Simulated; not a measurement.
# Pd2Ge2, r2SCAN: a self-consistent calculation at fixed positions

Program: an electronic-structure code (development build), plane waves with its own PAW datasets. The cell is a known structure type with other elements put in, then strained and with its atoms displaced. It was generated, and needn't be a real material.

## Input

Lengths are in Å, energies in eV and positions fractional. Keys for the starting density, mixing and convergence are left out.

```yaml
crystal:
  lattice:
    - [3.960674, 0.0695, -0.040774]
    - [-1.920148, 3.407033, -0.038171]
    - [-0.052407, -0.086907, 5.160646]
  atoms:
    - { symbol: Pd, position: [0.983511, 0.97966, 0.98675] }
    - { symbol: Pd, position: [0.010551, 0.000244, 0.495038] }
    - { symbol: Ge, position: [0.324236, 0.672026, 0.274721] }
    - { symbol: Ge, position: [0.657116, 0.317329, 0.747835] }
kpoints:
  mp_grid: { grid: [5, 5, 4], shift: [0.0, 0.5, 0.0] }
magnetization:
  spin_polarized: false
scf:
  occupations: { method: fermi_dirac }
  lower_state_search: "off"
hamiltonian:
  pseudopotentials: { kind: paw }
  xc: r2scan
basis:
  ecutwfc: 500
```

## Result

- Free energy: -22578.2497 eV per cell, -5644.5624 eV per atom (its zero depends on the PAW datasets)
- Energy extrapolated to zero smearing: -22578.2177 eV per cell
- Valence electrons: 64
- k-points at the start of the run: 51
- Spin: not polarised

Electrons near each atom are the smooth valence density's integral over a sphere (radii in Å: Pd 1.40, Ge 1.40). The spheres may overlap, only waves up to 11 Å⁻¹ are summed, and the values aren't ionic charges.

| Atom | Electrons |
|---|---|
| Pd 1 | 17.50 |
| Pd 2 | 17.64 |
| Ge 3 | 12.90 |
| Ge 4 | 12.91 |

Long-wave Fourier components of the smooth valence density, as its integral over the cell times exp(-iG·r), in electrons:

| h k l | d, Å | Re | Im |
|---|---|---|---|
| 0 0 1 | 5.158 | -2.06 | 0.94 |
| 1 0 0 | 3.483 | 15.3 | -0.13 |
| 0 1 0 | 3.439 | 16.4 | 1.31 |
| 1 -1 0 | 3.381 | 14.0 | -1.43 |
| 1 0 -1 | 2.933 | 17.1 | 3.58 |
| 0 1 -1 | 2.906 | -16.1 | -0.80 |
| 1 0 1 | 2.842 | -15.4 | 2.68 |
| 1 -1 -1 | 2.828 | -14.4 | -1.51 |
| 1 -1 1 | 2.827 | 16.2 | 0.29 |
| 0 1 1 | 2.818 | 17.0 | 1.35 |
| 0 0 2 | 2.579 | 2.99 | 4.81 |
| 1 0 -2 | 2.107 | 21.0 | -0.50 |
| 0 1 -2 | 2.097 | 24.6 | 0.74 |
| 1 -1 -2 | 2.051 | 25.2 | -0.73 |

This state isn't known to be the ground state.
